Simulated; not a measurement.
# Ca4Si6Ag2, a composed functional: a self-consistent calculation at fixed positions

Program: an electronic-structure code (development build), plane waves with its own PAW datasets. The cell matches entry 1509769 of the Crystallography Open Database, at 0.999 times its volume per atom.

## Input

Lengths are in Å, energies in eV and positions fractional. Keys for the starting density, mixing and convergence are left out.

```yaml
crystal:
  lattice:
    - [-4.155961, 7.192837, 0.0]
    - [4.155961, 0.0, 4.3214]
    - [4.155961, 7.192837, 0.0]
  atoms:
    - { symbol: Ca, position: [0.24885, 0.4977, 0.75115] }
    - { symbol: Ca, position: [0.75115, 0.5023, 0.24885] }
    - { symbol: Ca, position: [0.25, 0.5, 0.25] }
    - { symbol: Ca, position: [0.75, 0.5, 0.75] }
    - { symbol: Si, position: [0.83667, 0.0, 0.32473] }
    - { symbol: Si, position: [0.16333, 0.0, 0.67527] }
    - { symbol: Si, position: [0.67527, 0.0, 0.16333] }
    - { symbol: Si, position: [0.32473, 0.0, 0.83667] }
    - { symbol: Si, position: [0.1618, 0.0, 0.1618] }
    - { symbol: Si, position: [0.8382, 0.0, 0.8382] }
    - { symbol: Ag, position: [0.66668, 0.0, 0.66668] }
    - { symbol: Ag, position: [0.33332, 0.0, 0.33332] }
kpoints:
  mp_grid: { grid: [3, 4, 3], shift: [0.0, 0.5, 0.0] }
magnetization:
  spin_polarized: false
scf:
  occupations: { method: gaussian, width: 0.0195 }
  lower_state_search: "off"
hamiltonian:
  pseudopotentials: { kind: paw }
  xc: { exchange: r2scan, correlation: pbe }
basis:
  ecutwfc: 500
```

## Result

- Free energy: -26334.9299 eV per cell, -2194.5775 eV per atom (its zero depends on the PAW datasets)
- Energy extrapolated to zero smearing: -26334.9299 eV per cell
- Valence electrons: 102
- k-points at the start of the run: 12
- Spin: not polarised

Electrons near each atom are the smooth valence density's integral over a sphere (radii in Å: Ca 1.40, Si 1.40, Ag 1.40). The spheres may overlap, only waves up to 11 Å⁻¹ are summed, and the values aren't ionic charges.

| Atom | Electrons |
|---|---|
| Ca 1 | 8.40 |
| Ca 2 | 8.40 |
| Ca 3 | 8.37 |
| Ca 4 | 8.37 |
| Si 5 | 3.53 |
| Si 6 | 3.53 |
| Si 7 | 3.53 |
| Si 8 | 3.53 |
| Si 9 | 3.52 |
| Si 10 | 3.52 |
| Ag 11 | 18.32 |
| Ag 12 | 18.32 |

Long-wave Fourier components of the smooth valence density, as its integral over the cell times exp(-iG·r), in electrons:

| h k l | d, Å | Re | Im |
|---|---|---|---|
| 1 0 1 | 7.193 | -13.6 | 0.00 |
| 0 0 1 | 5.530 | -13.2 | 0.00 |
| 0 1 1 | 5.530 | -13.2 | 0.00 |
| 1 0 0 | 5.530 | -13.2 | 0.00 |
| 1 -1 0 | 5.530 | -13.2 | 0.00 |
| 0 1 0 | 4.321 | 15.4 | 0.00 |
| 1 -1 -1 | 4.156 | 26.1 | 0.00 |
| 1 0 2 | 3.744 | 25.4 | 0.00 |
| 1 1 2 | 3.744 | 25.4 | 0.00 |
| 2 0 1 | 3.744 | 25.4 | 0.00 |
| 2 -1 1 | 3.744 | 25.4 | 0.00 |
| 1 1 1 | 3.704 | -12.3 | 0.00 |
| 1 -1 1 | 3.704 | -12.3 | 0.00 |
| 0 1 2 | 3.599 | 6.19 | 0.00 |

This state isn't known to be the ground state.
